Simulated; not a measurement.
# FeO2Cr, a composed functional: a self-consistent calculation at fixed positions

Program: an electronic-structure code (development build), plane waves with its own PAW datasets. The cell is a known structure type with other elements put in, at an estimated volume. It was generated, and needn't be a real material.

## Input

Lengths are in Å, energies in eV and positions fractional. Keys for the starting density, mixing and convergence are left out.

```yaml
crystal:
  lattice:
    - [1.52610234, 2.64328269, 0.0]
    - [-1.52610234, 2.64328269, 0.0]
    - [-1.52610234, 0.88109052, 5.75538358]
  atoms:
    - { symbol: Fe, position: [0.5, 0.0, 0.5] }
    - { symbol: O, position: [0.104, 0.792, 0.312] }
    - { symbol: O, position: [0.896, 0.208, 0.688] }
    - { symbol: Cr, position: [0.0, 0.0, 0.0] }
kpoints:
  mp_grid: { grid: [7, 7, 3], shift: [0.0, 0.5, 0.5] }
magnetization:
  spin_polarized: false
scf:
  occupations: { method: gaussian, width: 0.0384 }
  lower_state_search: "off"
hamiltonian:
  pseudopotentials: { kind: paw }
  xc: { exchange: r2scan, correlation: pbe }
basis:
  ecutwfc: 500
```

## Result

- Free energy: -9002.3217 eV per cell, -2250.5804 eV per atom (its zero depends on the PAW datasets)
- Energy extrapolated to zero smearing: -9002.3209 eV per cell
- Valence electrons: 42
- k-points at the start of the run: 44
- Spin: not polarised

Electrons near each atom are the smooth valence density's integral over a sphere (radii in Å: Fe 1.40, O 0.95, Cr 1.40). The spheres may overlap, only waves up to 11 Å⁻¹ are summed, and the values aren't ionic charges.

| Atom | Electrons |
|---|---|
| Fe 1 | 15.81 |
| O 2 | 5.77 |
| O 3 | 5.77 |
| Cr 4 | 13.89 |

Long-wave Fourier components of the smooth valence density, as its integral over the cell times exp(-iG·r), in electrons:

| h k l | d, Å | Re | Im |
|---|---|---|---|
| 0 0 1 | 5.755 | -6.28 | 0.00 |
| 0 0 2 | 2.878 | 14.0 | 0.00 |
| 1 0 0 | 2.613 | 4.25 | 0.00 |
| 1 1 0 | 2.613 | 4.25 | 0.00 |
| 0 1 1 | 2.613 | 4.27 | 0.00 |
| 0 1 0 | 2.527 | 20.4 | 0.00 |
| 1 1 1 | 2.527 | 20.4 | 0.00 |
| 1 0 -1 | 2.527 | 20.4 | 0.00 |
| 1 0 1 | 2.254 | 10.8 | 0.00 |
| 1 1 -1 | 2.254 | 10.8 | 0.00 |
| 0 1 2 | 2.254 | 10.8 | 0.00 |
| 0 1 -1 | 2.099 | -8.31 | 0.00 |
| 1 1 2 | 2.099 | -8.33 | 0.00 |
| 1 0 -2 | 2.099 | -8.33 | 0.00 |

This state isn't known to be the ground state.
